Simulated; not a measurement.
# F8Pd2, r2SCAN: a self-consistent calculation at fixed positions

Program: an electronic-structure code (development build), plane waves with its own PAW datasets. The cell is strained, with displaced atoms. It was generated, and needn't be a real material.

## Input

Lengths are in Å, energies in eV and positions fractional. Keys for the starting density, mixing and convergence are left out.

```yaml
crystal:
  lattice:
    - [0.033246, 4.589653, 2.95818]
    - [-0.019009, -4.580885, 2.944278]
    - [4.77099, 0.022023, -2.939822]
  atoms:
    - { symbol: F, position: [0.295073, 0.024092, 0.321753] }
    - { symbol: F, position: [0.704985, 0.97928, 0.689659] }
    - { symbol: F, position: [0.722681, 0.960475, 0.188704] }
    - { symbol: F, position: [0.779715, 0.547918, 0.824761] }
    - { symbol: F, position: [0.789007, 0.50825, 0.309251] }
    - { symbol: F, position: [0.190508, 0.464545, 0.681876] }
    - { symbol: F, position: [0.223586, 0.450646, 0.189058] }
    - { symbol: F, position: [0.259926, 0.044997, 0.822939] }
    - { symbol: Pd, position: [0.999402, 0.996878, 0.992896] }
    - { symbol: Pd, position: [0.73644, 0.235974, 0.501118] }
kpoints:
  mp_grid: { grid: [4, 4, 4], shift: [0.0, 0.0, 0.5] }
magnetization:
  spin_polarized: false
scf:
  occupations: { method: fermi_dirac }
  lower_state_search: "off"
hamiltonian:
  pseudopotentials: { kind: paw }
  xc: r2scan
basis:
  ecutwfc: 500
```

## Result

- Free energy: -20438.8245 eV per cell, -2043.8825 eV per atom (its zero depends on the PAW datasets)
- Energy extrapolated to zero smearing: -20438.8137 eV per cell
- Valence electrons: 92
- k-points at the start of the run: 32
- Spin: not polarised

Electrons near each atom are the smooth valence density's integral over a sphere (radii in Å: F 0.96, Pd 1.40). The spheres may overlap, only waves up to 11 Å⁻¹ are summed, and the values aren't ionic charges.

| Atom | Electrons |
|---|---|
| F 1 | 6.69 |
| F 2 | 6.71 |
| F 3 | 6.70 |
| F 4 | 6.70 |
| F 5 | 6.56 |
| F 6 | 6.58 |
| F 7 | 6.58 |
| F 8 | 6.62 |
| Pd 9 | 17.53 |
| Pd 10 | 17.57 |

Long-wave Fourier components of the smooth valence density, as its integral over the cell times exp(-iG·r), in electrons:

| h k l | d, Å | Re | Im |
|---|---|---|---|
| 0 0 1 | 4.778 | 0.36 | 0.34 |
| 1 -1 0 | 4.585 | -0.47 | -0.03 |
| 1 0 0 | 4.428 | 14.0 | 14.0 |
| 0 1 -1 | 4.404 | 13.0 | 13.5 |
| 0 1 0 | 4.396 | 15.2 | -15.2 |
| 1 0 -1 | 4.391 | 15.2 | -15.3 |
| 1 -1 1 | 3.327 | 26.8 | 0.17 |
| 1 -1 -1 | 3.290 | 26.8 | -2.01 |
| 1 1 -1 | 2.951 | 0.15 | -1.87 |
| 1 0 1 | 2.694 | 11.4 | -8.17 |
| 0 1 -2 | 2.682 | 11.6 | -10.9 |
| 0 1 1 | 2.677 | 8.85 | 11.7 |
| 1 0 -2 | 2.670 | 8.36 | 8.60 |
| 2 -1 0 | 2.622 | 10.7 | -11.4 |

This state isn't known to be the ground state.
